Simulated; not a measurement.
# Sr12Ge8N8, a composed functional: a self-consistent calculation at fixed positions

Program: an electronic-structure code (development build), plane waves with its own PAW datasets. The cell is a slab in vacuum. It was generated, and needn't be a real material.

## Input

Lengths are in Å, energies in eV and positions fractional. Keys for the starting density, mixing and convergence are left out.

```yaml
crystal:
  lattice:
    - [9.620792, 0.0, 0.0]
    - [0.033845, -3.871951, 0.0]
    - [0.0, 0.0, 32.92572639]
  atoms:
    - { symbol: Sr, position: [0.930753, 0.285447, 0.2633887] }
    - { symbol: Sr, position: [0.588929, 0.254218, 0.5105189] }
    - { symbol: Sr, position: [0.943178, 0.74244, 0.3539716] }
    - { symbol: Sr, position: [0.569529, 0.754236, 0.60138584] }
    - { symbol: Sr, position: [0.577254, 0.289627, 0.30791373] }
    - { symbol: Sr, position: [0.222937, 0.233573, 0.56521634] }
    - { symbol: Sr, position: [0.275581, 0.802016, 0.30236106] }
    - { symbol: Sr, position: [0.902346, 0.726288, 0.55288832] }
    - { symbol: Sr, position: [0.044323, 0.256106, 0.46156512] }
    - { symbol: Sr, position: [0.707356, 0.220511, 0.71568288] }
    - { symbol: Sr, position: [0.427524, 0.815624, 0.40476756] }
    - { symbol: Sr, position: [0.085775, 0.760282, 0.65993253] }
    - { symbol: Ge, position: [0.160259, 0.192944, 0.37488778] }
    - { symbol: Ge, position: [0.820599, 0.265689, 0.62304477] }
    - { symbol: Ge, position: [0.307107, 0.725523, 0.49187668] }
    - { symbol: Ge, position: [0.970552, 0.715851, 0.74184321] }
    - { symbol: Ge, position: [0.720056, 0.192648, 0.4157668] }
    - { symbol: Ge, position: [0.38723, 0.277325, 0.66395154] }
    - { symbol: Ge, position: [0.769945, 0.747064, 0.45963723] }
    - { symbol: Ge, position: [0.442142, 0.747165, 0.70068177] }
    - { symbol: "N", position: [0.369435, 0.261844, 0.35528325] }
    - { symbol: "N", position: [0.035429, 0.235028, 0.60329903] }
    - { symbol: "N", position: [0.471813, 0.785107, 0.2581568] }
    - { symbol: "N", position: [0.106501, 0.803749, 0.51257166] }
    - { symbol: "N", position: [0.067847, 0.270318, 0.32966489] }
    - { symbol: "N", position: [0.725751, 0.293109, 0.57593807] }
    - { symbol: "N", position: [0.767956, 0.716444, 0.28684982] }
    - { symbol: "N", position: [0.43589, 0.784286, 0.5462305] }
kpoints:
  mp_grid: { grid: [2, 5, 1], shift: [0.5, 0.5, 0.0] }
magnetization:
  spin_polarized: false
scf:
  occupations: { method: cold, width: 0.2169 }
  lower_state_search: "off"
hamiltonian:
  pseudopotentials: { kind: paw }
  xc: { exchange: r2scan, correlation: pbesol }
efield:
  axis: 3
  dipole_correction: true
  amplitude: -0.23
basis:
  ecutwfc: 500
```

## Result

- Free energy: -80304.3171 eV per cell, -2868.0113 eV per atom (its zero depends on the PAW datasets)
- Energy extrapolated to zero smearing: -80304.3178 eV per cell
- Valence electrons: 272
- k-points at the start of the run: 5
- Spin: not polarised

Electrons near each atom are the smooth valence density's integral over a sphere (radii in Å: Sr 1.40, Ge 1.40, N 1.02). The spheres may overlap, only waves up to 11 Å⁻¹ are summed, and the values aren't ionic charges.

| Atom | Electrons |
|---|---|
| Sr 1 | 8.13 |
| Sr 2 | 8.13 |
| Sr 3 | 8.21 |
| Sr 4 | 8.25 |
| Sr 5 | 8.06 |
| Sr 6 | 8.22 |
| Sr 7 | 8.14 |
| Sr 8 | 8.16 |
| Sr 9 | 8.09 |
| Sr 10 | 8.01 |
| Sr 11 | 8.12 |
| Sr 12 | 8.02 |
| Ge 13 | 13.57 |
| Ge 14 | 13.36 |
| Ge 15 | 12.93 |
| Ge 16 | 12.57 |
| Ge 17 | 13.01 |
| Ge 18 | 13.12 |
| Ge 19 | 13.11 |
| Ge 20 | 13.05 |
| N 21 | 4.76 |
| N 22 | 4.77 |
| N 23 | 4.41 |
| N 24 | 4.77 |
| N 25 | 5.02 |
| N 26 | 4.96 |
| N 27 | 4.57 |
| N 28 | 4.74 |

Long-wave Fourier components of the smooth valence density, as its integral over the cell times exp(-iG·r), in electrons:

| h k l | d, Å | Re | Im |
|---|---|---|---|
| 0 0 1 | 32.926 | -172 | 4.29 |
| 0 0 2 | 16.463 | 0.30 | -1.56 |
| 0 0 3 | 10.975 | 51.4 | -3.47 |
| 1 0 0 | 9.620 | 3.93 | 5.72 |
| 1 0 1 | 9.234 | -5.42 | -6.29 |
| 1 0 -1 | 9.234 | 4.86 | 1.85 |
| 1 0 2 | 8.306 | 3.89 | 11.2 |
| 1 0 -2 | 8.306 | -6.19 | -8.28 |
| 0 0 4 | 8.231 | 3.94 | 3.33 |
| 1 0 3 | 7.234 | -4.23 | -12.3 |
| 1 0 -3 | 7.234 | -3.13 | -6.02 |
| 0 0 5 | 6.585 | -30.3 | -0.12 |
| 1 0 4 | 6.255 | -8.59 | -8.11 |
| 1 0 -4 | 6.255 | 4.68 | 20.5 |

This state isn't known to be the ground state.
